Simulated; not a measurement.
# W4Hf2, PBE: a self-consistent calculation at fixed positions

Program: an electronic-structure code (development build), plane waves with its own PAW datasets. The cell is strained, with displaced atoms. It was generated, and needn't be a real material.

## Input

Lengths are in Å, energies in eV and positions fractional. Keys for the starting density, mixing and convergence are left out.

```yaml
crystal:
  lattice:
    - [0.000987, 3.836596, 3.836385]
    - [3.828288, 0.006036, 3.831335]
    - [3.834562, 3.837821, -0.000237]
  atoms:
    - { symbol: W, position: [0.628265, 0.632974, 0.627506] }
    - { symbol: W, position: [0.13592, 0.63369, 0.620879] }
    - { symbol: W, position: [0.636023, 0.615155, 0.119934] }
    - { symbol: W, position: [0.616161, 0.124355, 0.630116] }
    - { symbol: Hf, position: [0.005223, 0.995684, 0.002552] }
    - { symbol: Hf, position: [0.263552, 0.241377, 0.251488] }
kpoints:
  mp_grid: { grid: [4, 4, 4], shift: [0.0, 0.5, 0.0] }
magnetization:
  spin_polarized: false
scf:
  occupations: { method: fermi_dirac }
  lower_state_search: "off"
hamiltonian:
  pseudopotentials: { kind: paw }
  xc: pbe
basis:
  ecutwfc: 420
```

## Result

- Free energy: -72982.8846 eV per cell, -12163.8141 eV per atom (its zero depends on the PAW datasets)
- Energy extrapolated to zero smearing: -72982.8402 eV per cell
- Valence electrons: 108
- k-points at the start of the run: 32
- Spin: not polarised

Electrons near each atom are the smooth valence density's integral over a sphere (radii in Å: W 1.40, Hf 1.40). The spheres may overlap, only waves up to 11 Å⁻¹ are summed, and the values aren't ionic charges.

| Atom | Electrons |
|---|---|
| W 1 | 12.62 |
| W 2 | 12.60 |
| W 3 | 12.61 |
| W 4 | 12.61 |
| Hf 5 | 23.88 |
| Hf 6 | 23.88 |

Long-wave Fourier components of the smooth valence density, as its integral over the cell times exp(-iG·r), in electrons:

| h k l | d, Å | Re | Im |
|---|---|---|---|
| 0 0 1 | 4.429 | 6.89 | -6.65 |
| 1 1 1 | 4.429 | 7.87 | 5.94 |
| 1 0 0 | 4.427 | 4.64 | -7.59 |
| 0 1 0 | 4.419 | 8.23 | -5.79 |
| 1 0 1 | 3.834 | 0.70 | 0.90 |
| 1 1 0 | 3.834 | -0.13 | 0.44 |
| 0 1 1 | 3.831 | -1.48 | -0.70 |
| 2 1 1 | 2.713 | 32.3 | -0.88 |
| 1 1 2 | 2.713 | 32.3 | -1.60 |
| 1 0 -1 | 2.712 | 32.3 | 0.32 |
| 0 1 -1 | 2.709 | 32.2 | 0.57 |
| 1 2 1 | 2.708 | 32.2 | 0.58 |
| 1 -1 0 | 2.708 | 32.0 | -4.07 |
| 2 1 2 | 2.314 | 18.1 | -23.2 |

This state isn't known to be the ground state.
